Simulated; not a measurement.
# S6Cu2Br2Bi4, a composed functional: a self-consistent calculation at fixed positions

Program: an electronic-structure code (development build), plane waves with its own PAW datasets. The cell is a known structure type with other elements put in, then strained and with its atoms displaced. It was generated, and needn't be a real material.

## Input

Lengths are in Å, energies in eV and positions fractional. Keys for the starting density, mixing and convergence are left out.

```yaml
crystal:
  lattice:
    - [7.562175, -0.032219, -0.001012]
    - [-0.016593, 4.071086, 0.032228]
    - [-2.40601, 0.095217, 10.759002]
  atoms:
    - { symbol: S, position: [0.056275, 0.249728, 0.14052] }
    - { symbol: S, position: [0.978303, 0.677353, 0.867863] }
    - { symbol: Cu, position: [0.076085, 0.304478, 0.416823] }
    - { symbol: Cu, position: [0.935442, 0.835781, 0.610903] }
    - { symbol: S, position: [0.714709, 0.272012, 0.610248] }
    - { symbol: S, position: [0.298581, 0.778593, 0.400275] }
    - { symbol: S, position: [0.151762, 0.273282, 0.673794] }
    - { symbol: S, position: [0.816895, 0.873603, 0.325082] }
    - { symbol: Br, position: [0.587124, 0.262333, 0.93323] }
    - { symbol: Br, position: [0.424385, 0.792066, 0.114233] }
    - { symbol: Bi, position: [0.519278, 0.196662, 0.319128] }
    - { symbol: Bi, position: [0.421413, 0.717611, 0.667975] }
    - { symbol: Bi, position: [0.147652, 0.146357, 0.950357] }
    - { symbol: Bi, position: [0.814267, 0.785612, 0.089499] }
kpoints:
  mp_grid: { grid: [3, 5, 2], shift: [0.0, 0.5, 0.5] }
magnetization:
  spin_polarized: false
scf:
  occupations: { method: fermi_dirac }
  lower_state_search: "off"
hamiltonian:
  pseudopotentials: { kind: paw }
  xc:
    exchange: { pbe: { weight: 1.0, kappa: 0.903, mu: 0.2071 } }
    correlation: { pbe: { weight: 1.0, beta: 0.0567 } }
basis:
  ecutwfc: 420
```

## Result

- Free energy: -73759.8503 eV per cell, -5268.5607 eV per atom (its zero depends on the PAW datasets)
- Energy extrapolated to zero smearing: -73759.8392 eV per cell
- Valence electrons: 148
- k-points at the start of the run: 15
- Spin: not polarised

Electrons near each atom are the smooth valence density's integral over a sphere (radii in Å: S 1.32, Cu 1.40, Br 1.40, Bi 1.40). The spheres may overlap, only waves up to 11 Å⁻¹ are summed, and the values aren't ionic charges.

| Atom | Electrons |
|---|---|
| S 1 | 5.44 |
| S 2 | 5.43 |
| Cu 3 | 18.05 |
| Cu 4 | 18.18 |
| S 5 | 5.11 |
| S 6 | 5.21 |
| S 7 | 5.22 |
| S 8 | 5.28 |
| Br 9 | 6.10 |
| Br 10 | 6.18 |
| Bi 11 | 12.65 |
| Bi 12 | 12.54 |
| Bi 13 | 12.99 |
| Bi 14 | 12.71 |

Long-wave Fourier components of the smooth valence density, as its integral over the cell times exp(-iG·r), in electrons:

| h k l | d, Å | Re | Im |
|---|---|---|---|
| 0 0 1 | 10.758 | -13.7 | -2.54 |
| 1 0 0 | 7.380 | 23.1 | -4.27 |
| 1 0 -1 | 6.819 | -10.4 | -2.14 |
| 1 0 1 | 5.547 | -2.87 | 10.0 |
| 0 0 2 | 5.379 | 12.6 | -8.28 |
| 1 0 -2 | 4.884 | 4.10 | -1.09 |
| 0 1 0 | 4.071 | 14.0 | -0.94 |
| 1 0 2 | 3.955 | 37.5 | -4.50 |
| 0 1 1 | 3.827 | -12.7 | 0.38 |
| 0 1 -1 | 3.787 | 20.1 | 3.27 |
| 2 0 -1 | 3.751 | -9.30 | -6.80 |
| 2 0 0 | 3.690 | 25.5 | -0.02 |
| 0 0 3 | 3.586 | 33.1 | -0.80 |
| 1 -1 0 | 3.571 | 21.4 | 7.15 |

This state isn't known to be the ground state.
